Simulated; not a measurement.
# I2Ru2Ca4, a composed functional: a self-consistent calculation at fixed positions

Program: an electronic-structure code (development build), plane waves with its own PAW datasets. The cell is a known structure type with other elements put in, at an estimated volume. It was generated, and needn't be a real material.

## Input

Lengths are in Å, energies in eV and positions fractional. Keys for the starting density, mixing and convergence are left out.

```yaml
crystal:
  lattice:
    - [1.949498, 3.376626, 0.0]
    - [-1.949498, 3.376626, 0.0]
    - [0.0, 0.0, 22.307027]
  atoms:
    - { symbol: I, position: [0.3333, 0.3334, 0.75] }
    - { symbol: I, position: [0.6666, 0.6667, 0.25] }
    - { symbol: Ru, position: [0.0, 0.0, 0.0] }
    - { symbol: Ru, position: [0.0, 0.0, 0.5] }
    - { symbol: Ca, position: [0.3333, 0.3334, 0.0826] }
    - { symbol: Ca, position: [0.6666, 0.6667, 0.5826] }
    - { symbol: Ca, position: [0.3333, 0.3334, 0.4174] }
    - { symbol: Ca, position: [0.6667, 0.6667, 0.9174] }
kpoints:
  mp_grid: { grid: [5, 5, 1], shift: [0.0, 0.0, 0.0] }
magnetization:
  spin_polarized: false
scf:
  occupations: { method: methfessel_paxton, width: 0.067 }
  lower_state_search: "off"
hamiltonian:
  pseudopotentials: { kind: paw }
  xc: { exchange: rpw86, correlation: pbe }
basis:
  ecutwfc: 420
```

## Result

- Free energy: -34316.9062 eV per cell, -4289.6133 eV per atom (its zero depends on the PAW datasets)
- Energy extrapolated to zero smearing: -34316.9009 eV per cell
- Valence electrons: 106
- k-points at the start of the run: 13
- Spin: not polarised

Electrons near each atom are the smooth valence density's integral over a sphere (radii in Å: I 1.40, Ru 1.40, Ca 1.40). The spheres may overlap, only waves up to 11 Å⁻¹ are summed, and the values aren't ionic charges.

| Atom | Electrons |
|---|---|
| I 1 | 14.98 |
| I 2 | 14.98 |
| Ru 3 | 14.92 |
| Ru 4 | 14.92 |
| Ca 5 | 8.47 |
| Ca 6 | 8.47 |
| Ca 7 | 8.47 |
| Ca 8 | 8.47 |

Long-wave Fourier components of the smooth valence density, as its integral over the cell times exp(-iG·r), in electrons:

| h k l | d, Å | Re | Im |
|---|---|---|---|
| 0 0 2 | 11.153 | 17.3 | 0.00 |
| 0 0 4 | 5.577 | 41.6 | 0.00 |
| 0 0 6 | 3.718 | -27.3 | 0.00 |
| 0 1 0 | 3.377 | -1.89 | 0.01 |
| 1 0 0 | 3.377 | -1.89 | -0.01 |
| 1 1 0 | 3.377 | -1.88 | 0.00 |
| 0 1 1 | 3.339 | 8.67 | 0.00 |
| 0 1 -1 | 3.339 | -8.67 | 0.00 |
| 1 0 1 | 3.339 | 8.67 | 0.01 |
| 1 0 -1 | 3.339 | -8.66 | 0.00 |
| 1 1 1 | 3.339 | -8.67 | 0.00 |
| 1 1 -1 | 3.339 | 8.67 | 0.00 |
| 0 1 2 | 3.232 | 25.3 | 0.00 |
| 0 1 -2 | 3.232 | 25.3 | 0.00 |

This state isn't known to be the ground state.
